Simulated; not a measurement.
# Br6NaFRb2, r2SCAN: a self-consistent calculation at fixed positions

Program: an electronic-structure code (development build), plane waves with its own PAW datasets. The cell is a known structure type with other elements put in, at an estimated volume. It was generated, and needn't be a real material.

## Input

Lengths are in Å, energies in eV and positions fractional. Keys for the starting density, mixing and convergence are left out.

```yaml
crystal:
  lattice:
    - [0.0, 5.102906, 5.102906]
    - [5.102906, 0.0, 5.102906]
    - [5.102906, 5.102906, 0.0]
  atoms:
    - { symbol: Br, position: [0.756, 0.244, 0.244] }
    - { symbol: Br, position: [0.244, 0.756, 0.244] }
    - { symbol: Br, position: [0.244, 0.756, 0.756] }
    - { symbol: Br, position: [0.756, 0.244, 0.756] }
    - { symbol: Br, position: [0.244, 0.244, 0.756] }
    - { symbol: Br, position: [0.756, 0.756, 0.244] }
    - { symbol: Na, position: [0.5, 0.5, 0.5] }
    - { symbol: F, position: [0.0, 0.0, 0.0] }
    - { symbol: Rb, position: [0.25, 0.25, 0.25] }
    - { symbol: Rb, position: [0.75, 0.75, 0.75] }
kpoints:
  mp_grid: { grid: [3, 3, 3], shift: [0.0, 0.0, 0.0] }
magnetization:
  spin_polarized: false
scf:
  occupations: { method: fermi_dirac }
  lower_state_search: "off"
hamiltonian:
  pseudopotentials: { kind: paw }
  xc: r2scan
basis:
  ecutwfc: 500
```

## Result

- Free energy: -25616.9754 eV per cell, -2561.6975 eV per atom (its zero depends on the PAW datasets)
- Energy extrapolated to zero smearing: -25616.8103 eV per cell
- Valence electrons: 76
- k-points at the start of the run: 4
- Spin: not polarised

Electrons near each atom are the smooth valence density's integral over a sphere (radii in Å: Br 1.40, Na 1.40, F 0.96, Rb 1.40). The spheres may overlap, only waves up to 11 Å⁻¹ are summed, and the values aren't ionic charges.

| Atom | Electrons |
|---|---|
| Br 1 | 5.97 |
| Br 2 | 5.97 |
| Br 3 | 5.97 |
| Br 4 | 5.97 |
| Br 5 | 5.97 |
| Br 6 | 5.97 |
| Na 7 | 8.64 |
| F 8 | 6.53 |
| Rb 9 | 7.45 |
| Rb 10 | 7.45 |

Long-wave Fourier components of the smooth valence density, as its integral over the cell times exp(-iG·r), in electrons:

| h k l | d, Å | Re | Im |
|---|---|---|---|
| 0 0 1 | 5.892 | -0.28 | 0.00 |
| 0 1 0 | 5.892 | -0.28 | 0.00 |
| 1 0 0 | 5.892 | -0.28 | 0.00 |
| 1 1 1 | 5.892 | -0.28 | 0.00 |
| 0 1 1 | 5.103 | 11.5 | 0.00 |
| 1 0 1 | 5.103 | 11.5 | 0.00 |
| 1 1 0 | 5.103 | 11.5 | 0.00 |
| 0 1 -1 | 3.608 | 15.5 | 0.00 |
| 1 0 -1 | 3.608 | 15.5 | 0.00 |
| 1 1 2 | 3.608 | 15.5 | 0.00 |
| 1 -1 0 | 3.608 | 15.5 | 0.00 |
| 1 2 1 | 3.608 | 15.5 | 0.00 |
| 2 1 1 | 3.608 | 15.5 | 0.00 |
| 0 1 2 | 3.077 | -1.47 | 0.00 |

This state isn't known to be the ground state.
